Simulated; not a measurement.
# As2CaZn2, r2SCAN: a self-consistent calculation at fixed positions

Program: an electronic-structure code (development build), plane waves with its own PAW datasets. The cell is strained, with displaced atoms. It was generated, and needn't be a real material.

## Input

Lengths are in Å, energies in eV and positions fractional. Keys for the starting density, mixing and convergence are left out.

```yaml
crystal:
  lattice:
    - [4.182079, 0.013297, -0.018218]
    - [-2.079524, 3.691974, -0.089816]
    - [-0.030684, -0.192394, 6.871385]
  atoms:
    - { symbol: As, position: [0.321969, 0.646643, 0.251685] }
    - { symbol: As, position: [0.673291, 0.341227, 0.739019] }
    - { symbol: Ca, position: [0.004004, 0.004286, 0.99453] }
    - { symbol: Zn, position: [0.312028, 0.640819, 0.632465] }
    - { symbol: Zn, position: [0.671351, 0.346529, 0.380743] }
kpoints:
  mp_grid: { grid: [5, 5, 3], shift: [0.0, 0.0, 0.5] }
magnetization:
  spin_polarized: false
scf:
  occupations: { method: fermi_dirac }
  lower_state_search: "off"
hamiltonian:
  pseudopotentials: { kind: paw }
  xc: r2scan
basis:
  ecutwfc: 500
```

## Result

- Free energy: -18205.9910 eV per cell, -3641.1982 eV per atom (its zero depends on the PAW datasets)
- Energy extrapolated to zero smearing: -18205.9900 eV per cell
- Valence electrons: 64
- k-points at the start of the run: 38
- Spin: not polarised

Electrons near each atom are the smooth valence density's integral over a sphere (radii in Å: As 1.40, Ca 1.40, Zn 1.40). The spheres may overlap, only waves up to 11 Å⁻¹ are summed, and the values aren't ionic charges.

| Atom | Electrons |
|---|---|
| As 1 | 14.27 |
| As 2 | 14.34 |
| Ca 3 | 8.41 |
| Zn 4 | 11.27 |
| Zn 5 | 11.27 |

Long-wave Fourier components of the smooth valence density, as the integral over the cell of the density times exp(-iG·r), in electrons:

| h k l | d, Å | Re | Im |
|---|---|---|---|
| 0 0 1 | 6.864 | -7.99 | 0.87 |
| 0 1 0 | 3.694 | -17.9 | -1.13 |
| 1 0 0 | 3.649 | -11.7 | -0.72 |
| 1 -1 0 | 3.630 | -12.9 | 0.16 |
| 0 0 2 | 3.432 | -15.9 | -0.83 |
| 0 1 -1 | 3.330 | 6.36 | 0.91 |
| 1 0 -1 | 3.269 | 19.4 | -1.20 |
| 1 -1 1 | 3.235 | 19.7 | 0.48 |
| 1 -1 -1 | 3.183 | 4.31 | 1.67 |
| 0 1 1 | 3.181 | 20.9 | 1.23 |
| 1 0 1 | 3.177 | 3.84 | -0.60 |
| 0 1 -2 | 2.586 | 4.30 | -2.21 |
| 1 0 -2 | 2.544 | 25.3 | 1.12 |
| 1 -1 2 | 2.518 | 25.4 | -0.35 |

This state isn't known to be the ground state.
